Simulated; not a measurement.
# Ni, a composed functional: a self-consistent calculation at fixed positions

Program: an electronic-structure code (development build), plane waves with its own PAW datasets. The system is an isolated atom, molecule or cluster in a periodic box.

## Input

Lengths are in Å, energies in eV and positions fractional. Keys for the starting density, mixing and convergence are left out.

```yaml
crystal:
  lattice:
    - [8.591062, 0.0, 0.0]
    - [0.0, 8.812828, 0.0]
    - [0.0, 0.0, 8.094465]
  atoms:
    - { symbol: Ni, position: [0.5, 0.5, 0.5], spin: 2.0 }
kpoints:
  mp_grid: { grid: [1, 1, 1], shift: [0.0, 0.0, 0.0] }
magnetization:
  spin_polarized: true
scf:
  occupations: { method: fermi_dirac, width: 0.0119 }
hamiltonian:
  pseudopotentials: { kind: paw }
  xc: { exchange: r2scan, correlation: pbe }
basis:
  ecutwfc: 500
```

## Result

- Free energy: -5839.7826 eV per cell, -5839.7826 eV per atom (its zero depends on the PAW datasets)
- Energy extrapolated to zero smearing: -5839.7826 eV per cell
- Valence electrons: 18
- k-points at the start of the run: 1
- Spin: collinear
- Total spin moment of the cell: about 2.0 μB

Electrons near each atom are the smooth valence density's integral over a sphere (radii in Å: Ni 1.38). The spheres may overlap, only waves up to 11 Å⁻¹ are summed, and the values aren't ionic charges. The spin moments are the program's own, from other spheres that don't overlap.

| Atom | Electrons | Spin moment, μB |
|---|---|---|
| Ni 1 | 16.71 | 2.00 |

Long-wave Fourier components of the smooth valence density, as its integral over the cell times exp(-iG·r), in electrons:

| h k l | d, Å | Re | Im |
|---|---|---|---|
| 0 1 0 | 8.813 | -17.3 | 0.00 |
| 1 0 0 | 8.591 | -17.2 | 0.00 |
| 0 0 1 | 8.095 | -17.1 | 0.00 |
| 1 1 0 | 6.152 | 16.6 | 0.00 |
| 1 -1 0 | 6.152 | 16.6 | 0.00 |
| 0 1 1 | 5.962 | 16.4 | 0.00 |
| 0 1 -1 | 5.962 | 16.4 | 0.00 |
| 1 0 1 | 5.891 | 16.4 | 0.00 |
| 1 0 -1 | 5.891 | 16.4 | 0.00 |
| 1 1 1 | 4.898 | -15.9 | 0.00 |
| 1 1 -1 | 4.898 | -15.9 | 0.00 |
| 1 -1 1 | 4.898 | -15.9 | 0.00 |
| 1 -1 -1 | 4.898 | -15.9 | 0.00 |
| 0 2 0 | 4.406 | 15.6 | 0.00 |

This state isn't known to be the ground state.
